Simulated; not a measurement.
# Li3Cl6Sc, r2SCAN: a self-consistent calculation at fixed positions

Program: an electronic-structure code (development build), plane waves with its own PAW datasets. The cell is a known structure type with other elements put in, then strained and with its atoms displaced. It was generated, and needn't be a real material.

## Input

Lengths are in Å, energies in eV and positions fractional. Keys for the starting density, mixing and convergence are left out.

```yaml
crystal:
  lattice:
    - [0.018881, 4.890914, 4.803223]
    - [4.79373, 0.110095, 4.712009]
    - [4.793029, 4.798998, 0.110796]
  atoms:
    - { symbol: Li, position: [0.240962, 0.248323, 0.262186] }
    - { symbol: Li, position: [0.72405, 0.763754, 0.740314] }
    - { symbol: Li, position: [0.476796, 0.502436, 0.515634] }
    - { symbol: Cl, position: [0.241779, 0.770769, 0.757075] }
    - { symbol: Cl, position: [0.769149, 0.225586, 0.772399] }
    - { symbol: Cl, position: [0.756574, 0.218924, 0.223636] }
    - { symbol: Cl, position: [0.21112, 0.760599, 0.254742] }
    - { symbol: Cl, position: [0.751782, 0.789512, 0.217684] }
    - { symbol: Cl, position: [0.239169, 0.261588, 0.752342] }
    - { symbol: Sc, position: [0.003041, 0.989098, 0.01908] }
kpoints:
  mp_grid: { grid: [3, 4, 4], shift: [0.5, 0.5, 0.0] }
magnetization:
  spin_polarized: false
scf:
  occupations: { method: gaussian, width: 0.1609 }
  lower_state_search: "off"
hamiltonian:
  pseudopotentials: { kind: paw }
  xc: r2scan
basis:
  ecutwfc: 500
```

## Result

- Free energy: -9273.8012 eV per cell, -927.3801 eV per atom (its zero depends on the PAW datasets)
- Energy extrapolated to zero smearing: -9273.8012 eV per cell
- Valence electrons: 62
- k-points at the start of the run: 24
- Spin: not polarised

Electrons near each atom are the smooth valence density's integral over a sphere (radii in Å: Li 1.40, Cl 1.28, Sc 1.40). The spheres may overlap, only waves up to 11 Å⁻¹ are summed, and the values aren't ionic charges.

| Atom | Electrons |
|---|---|
| Li 1 | 2.07 |
| Li 2 | 2.08 |
| Li 3 | 2.77 |
| Cl 4 | 6.34 |
| Cl 5 | 6.35 |
| Cl 6 | 6.44 |
| Cl 7 | 6.41 |
| Cl 8 | 6.41 |
| Cl 9 | 6.33 |
| Sc 10 | 10.81 |

Long-wave Fourier components of the smooth valence density, as its integral over the cell times exp(-iG·r), in electrons:

| h k l | d, Å | Re | Im |
|---|---|---|---|
| 1 1 1 | 5.586 | 11.1 | -0.34 |
| 1 0 0 | 5.557 | 9.47 | -0.38 |
| 0 1 0 | 5.416 | 10.8 | 0.53 |
| 0 0 1 | 5.414 | 9.21 | -0.57 |
| 1 0 1 | 4.787 | 17.5 | 0.76 |
| 0 1 1 | 4.784 | 17.8 | -2.66 |
| 1 1 0 | 4.699 | 17.2 | 3.35 |
| 2 1 1 | 3.427 | 4.21 | 0.64 |
| 1 1 2 | 3.390 | 4.59 | -1.54 |
| 1 -1 0 | 3.377 | 4.41 | 1.86 |
| 1 2 1 | 3.359 | 4.99 | 1.26 |
| 1 0 -1 | 3.346 | 4.08 | 3.81 |
| 0 1 -1 | 3.284 | 4.59 | 2.13 |
| 2 1 2 | 2.920 | 2.64 | -1.30 |

This state isn't known to be the ground state.
